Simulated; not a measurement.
# PtRb2I6, PBE: a self-consistent calculation at fixed positions

Program: an electronic-structure code (development build), plane waves with its own PAW datasets. The cell is a known structure type with other elements put in, then strained and with its atoms displaced. It was generated, and needn't be a real material.

## Input

Lengths are in Å, energies in eV and positions fractional. Keys for the starting density, mixing and convergence are left out.

```yaml
crystal:
  lattice:
    - [-0.13245, 5.708189, 5.65204]
    - [5.586333, 0.029136, 5.490454]
    - [5.652015, 5.612285, -0.036546]
  atoms:
    - { symbol: Pt, position: [0.988177, 0.986883, 0.998484] }
    - { symbol: Rb, position: [0.266329, 0.227059, 0.2702] }
    - { symbol: Rb, position: [0.781371, 0.747831, 0.744422] }
    - { symbol: I, position: [0.805343, 0.212344, 0.223054] }
    - { symbol: I, position: [0.216844, 0.772579, 0.264475] }
    - { symbol: I, position: [0.217334, 0.759448, 0.794115] }
    - { symbol: I, position: [0.780536, 0.211776, 0.759862] }
    - { symbol: I, position: [0.209722, 0.197926, 0.787844] }
    - { symbol: I, position: [0.784701, 0.7769, 0.211604] }
kpoints:
  mp_grid: { grid: [3, 3, 3], shift: [0.0, 0.0, 0.5] }
magnetization:
  spin_polarized: false
scf:
  occupations: { method: cold, width: 0.0475 }
  lower_state_search: "off"
hamiltonian:
  pseudopotentials: { kind: paw }
  xc: pbe
basis:
  ecutwfc: 420
```

## Result

- Free energy: -64139.5415 eV per cell, -7126.6157 eV per atom (its zero depends on the PAW datasets)
- Energy extrapolated to zero smearing: -64139.5415 eV per cell
- Valence electrons: 138
- k-points at the start of the run: 14
- Spin: not polarised

Electrons near each atom are the smooth valence density's integral over a sphere (radii in Å: Pt 1.40, Rb 1.40, I 1.40). The spheres may overlap, only waves up to 11 Å⁻¹ are summed, and the values aren't ionic charges.

| Atom | Electrons |
|---|---|
| Pt 1 | 17.63 |
| Rb 2 | 7.44 |
| Rb 3 | 7.43 |
| I 4 | 15.17 |
| I 5 | 15.09 |
| I 6 | 15.23 |
| I 7 | 15.17 |
| I 8 | 15.29 |
| I 9 | 15.37 |

Long-wave Fourier components of the smooth valence density, as the integral over the cell of the density times exp(-iG·r), in electrons:

| h k l | d, Å | Re | Im |
|---|---|---|---|
| 1 0 0 | 6.662 | 37.9 | 0.64 |
| 0 0 1 | 6.513 | 28.1 | -0.15 |
| 1 1 1 | 6.458 | 25.1 | 3.21 |
| 0 1 0 | 6.412 | 34.1 | 2.65 |
| 0 1 1 | 5.683 | 31.6 | 1.59 |
| 1 0 1 | 5.644 | 30.9 | 2.90 |
| 1 1 0 | 5.586 | 33.2 | 3.04 |
| 1 0 -1 | 4.055 | 4.28 | 1.79 |
| 1 -1 0 | 4.027 | 3.45 | 0.40 |
| 2 1 1 | 4.015 | 1.37 | -4.67 |
| 1 1 2 | 3.982 | 0.27 | 7.51 |
| 0 1 -1 | 3.928 | 2.19 | 1.04 |
| 1 2 1 | 3.916 | 2.26 | -1.54 |
| 1 -1 -1 | 3.471 | 11.9 | 1.38 |

This state isn't known to be the ground state.
